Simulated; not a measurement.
# Ni2O2, PBE +U: a self-consistent calculation at fixed positions

Program: an electronic-structure code (development build), plane waves with its own PAW datasets. The cell is a known structure type with other elements put in, at an estimated volume. It was generated, and needn't be a real material.

## Input

Lengths are in Å, energies in eV and positions fractional. Keys for the starting density, mixing and convergence are left out.

```yaml
crystal:
  lattice:
    - [4.21124202, 2.10562101, 2.10562101]
    - [2.10562101, 4.21124202, 2.10562101]
    - [2.10562101, 2.10562101, 4.21124202]
  atoms:
    - { symbol: Ni, position: [0.0, 0.0, 0.0], spin: 2.0 }
    - { symbol: Ni, position: [0.5, 0.5, 0.5], spin: -2.0 }
    - { symbol: O, position: [0.25, 0.25, 0.25] }
    - { symbol: O, position: [0.75, 0.75, 0.75] }
kpoints:
  mp_grid: { grid: [7, 7, 7], shift: [0.5, 0.5, 0.5] }
magnetization:
  spin_polarized: true
scf:
  occupations: { method: fermi_dirac, width: 0.0477 }
hamiltonian:
  pseudopotentials: { kind: paw }
  xc: pbe
  hubbard:
    projectors: all-electron-ortho-atomic
    sites: [{ species: Ni, l: d, u_eff: 1.74 }]
basis:
  ecutwfc: 420
```

## Result

- Free energy: -12811.0921 eV per cell, -3202.7730 eV per atom (its zero depends on the PAW datasets)
- Energy extrapolated to zero smearing: -12811.0921 eV per cell
- Valence electrons: 48
- k-points at the start of the run: 44
- Spin: collinear
- Total spin moment of the cell: about 0.0 μB

Electrons near each atom are the smooth valence density's integral over a sphere (radii in Å: Ni 1.38, O 0.95). The spheres may overlap, only waves up to 11 Å⁻¹ are summed, and the values aren't ionic charges. The spin moments are the program's own, from other spheres that don't overlap.

| Atom | Electrons | Spin moment, μB |
|---|---|---|
| Ni 1 | 17.56 | 1.51 |
| Ni 2 | 17.56 | -1.51 |
| O 3 | 5.66 | 0.00 |
| O 4 | 5.66 | 0.00 |

Long-wave Fourier components of the smooth valence density, as its integral over the cell times exp(-iG·r), in electrons:

| h k l | d, Å | Re | Im |
|---|---|---|---|
| 2 2 2 | 2.431 | 16.6 | 0.00 |
| 1 0 1 | 2.431 | 16.6 | 0.00 |
| 0 1 1 | 2.431 | 16.6 | 0.00 |
| 1 1 0 | 2.431 | 16.6 | 0.00 |
| 1 1 2 | 2.106 | 28.2 | 0.00 |
| 1 2 1 | 2.106 | 28.2 | 0.00 |
| 2 1 1 | 2.106 | 28.2 | 0.00 |
| 3 2 3 | 1.489 | 19.1 | 0.00 |
| 1 -1 0 | 1.489 | 19.1 | 0.00 |
| 2 3 3 | 1.489 | 19.1 | 0.00 |
| 3 3 2 | 1.489 | 19.1 | 0.00 |
| 0 1 -1 | 1.489 | 19.1 | 0.00 |
| 1 0 -1 | 1.489 | 19.1 | 0.00 |
| 3 3 4 | 1.270 | 10.1 | 0.00 |

This state isn't known to be the ground state.
